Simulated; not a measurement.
# CeTi, PBE: a self-consistent calculation at fixed positions

Program: an electronic-structure code (development build), plane waves with its own PAW datasets. The cell is a known structure type with other elements put in, at an estimated volume. It was generated, and needn't be a real material.

## Input

Lengths are in Å, energies in eV and positions fractional. Keys for the starting density, mixing and convergence are left out.

```yaml
crystal:
  lattice:
    - [3.628714, 0.0, 0.0]
    - [0.0, 3.628714, 0.0]
    - [0.0, 0.0, 3.628714]
  atoms:
    - { symbol: Ce, position: [0.0, 0.0, 0.0] }
    - { symbol: Ti, position: [0.5, 0.5, 0.5] }
kpoints:
  mp_grid: { grid: [5, 5, 5], shift: [0.5, 0.5, 0.5] }
magnetization:
  spin_polarized: false
scf:
  occupations: { method: fermi_dirac }
  lower_state_search: "off"
hamiltonian:
  pseudopotentials: { kind: paw }
  xc: pbe
basis:
  ecutwfc: 420
```

## Result

- Free energy: -9074.7463 eV per cell, -4537.3732 eV per atom (its zero depends on the PAW datasets)
- Energy extrapolated to zero smearing: -9074.6248 eV per cell
- Valence electrons: 24
- k-points at the start of the run: 10
- Spin: not polarised

Electrons near each atom are the smooth valence density's integral over a sphere (radii in Å: Ce 1.40, Ti 1.40). The spheres may overlap, only waves up to 11 Å⁻¹ are summed, and the values aren't ionic charges.

| Atom | Electrons |
|---|---|
| Ce 1 | 9.49 |
| Ti 2 | 10.77 |

Long-wave Fourier components of the smooth valence density, as its integral over the cell times exp(-iG·r), in electrons:

| h k l | d, Å | Re | Im |
|---|---|---|---|
| 0 0 1 | 3.629 | -2.29 | 0.00 |
| 0 1 0 | 3.629 | -2.29 | 0.00 |
| 1 0 0 | 3.629 | -2.29 | 0.00 |
| 0 1 1 | 2.566 | 9.62 | 0.00 |
| 0 1 -1 | 2.566 | 9.62 | 0.00 |
| 1 0 1 | 2.566 | 9.62 | 0.00 |
| 1 0 -1 | 2.566 | 9.62 | 0.00 |
| 1 1 0 | 2.566 | 9.62 | 0.00 |
| 1 -1 0 | 2.566 | 9.62 | 0.00 |
| 1 1 1 | 2.095 | -3.23 | 0.00 |
| 1 1 -1 | 2.095 | -3.23 | 0.00 |
| 1 -1 1 | 2.095 | -3.23 | 0.00 |
| 1 -1 -1 | 2.095 | -3.23 | 0.00 |
| 0 0 2 | 1.814 | 5.11 | 0.00 |

This state isn't known to be the ground state.
